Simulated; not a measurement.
# RbF3V, HSE06: a self-consistent calculation at fixed positions

Program: an electronic-structure code (development build), plane waves with its own PAW datasets. The cell is strained, with displaced atoms. It was generated, and needn't be a real material.

## Input

Lengths are in Å, energies in eV and positions fractional. Keys for the starting density, mixing and convergence are left out.

```yaml
crystal:
  lattice:
    - [4.051884, 0.001152, -0.053849]
    - [0.001152, 4.177206, -0.031083]
    - [-0.053849, -0.031083, 4.095433]
  atoms:
    - { symbol: Rb, position: [0.009942, 0.996684, 0.970257] }
    - { symbol: F, position: [0.533254, 0.48135, 0.033308] }
    - { symbol: F, position: [0.015481, 0.504232, 0.564858] }
    - { symbol: F, position: [0.501382, 0.018724, 0.519781] }
    - { symbol: V, position: [0.484413, 0.473044, 0.499883], spin: 2.0 }
kpoints:
  mp_grid: { grid: [5, 4, 5], shift: [0, 0, 0] }
magnetization:
  spin_polarized: true
scf:
  occupations: { method: fermi_dirac }
hamiltonian:
  pseudopotentials: { kind: paw }
  xc: hse06
basis:
  ecutwfc: 420
```

## Result

- Free energy: -8611.4354 eV per cell, -1722.2871 eV per atom (its zero depends on the PAW datasets)
- Energy extrapolated to zero smearing: -8611.4354 eV per cell
- Valence electrons: 43
- k-points at the start of the run: 51
- Spin: collinear
- Total spin moment of the cell: about 3.0 μB

Electrons near each atom are the smooth valence density's integral over a sphere (radii in Å: Rb 1.40, F 0.96, V 1.40). The spheres may overlap, only waves up to 11 Å⁻¹ are summed, and the values aren't ionic charges. The spin moments are the program's own, from other spheres that don't overlap.

| Atom | Electrons | Spin moment, μB |
|---|---|---|
| Rb 1 | 7.52 | 0.00 |
| F 2 | 6.80 | 0.03 |
| F 3 | 6.81 | 0.03 |
| F 4 | 6.80 | 0.03 |
| V 5 | 12.64 | 2.10 |

Long-wave Fourier components of the smooth valence density, as its integral over the cell times exp(-iG·r), in electrons:

| h k l | d, Å | Re | Im |
|---|---|---|---|
| 0 1 0 | 4.177 | -10.3 | -2.89 |
| 0 0 1 | 4.094 | -10.1 | 3.01 |
| 1 0 0 | 4.051 | -10.3 | -0.59 |
| 0 1 -1 | 2.946 | 6.62 | 0.97 |
| 1 0 -1 | 2.918 | 6.89 | -1.23 |
| 1 1 0 | 2.908 | 6.54 | 2.90 |
| 1 -1 0 | 2.908 | 6.52 | -2.89 |
| 0 1 1 | 2.902 | 6.24 | 1.75 |
| 1 0 1 | 2.842 | 7.61 | 5.39 |
| 1 1 -1 | 2.405 | 10.1 | -0.66 |
| 1 -1 -1 | 2.380 | 9.55 | 1.89 |
| 1 -1 1 | 2.361 | 8.79 | -3.89 |
| 1 1 1 | 2.339 | 9.12 | -6.41 |
| 0 2 0 | 2.088 | 20.3 | 1.88 |

This state isn't known to be the ground state. A hybrid can settle in a wrong state on a partly filled d or f shell, so these values are doubtful.
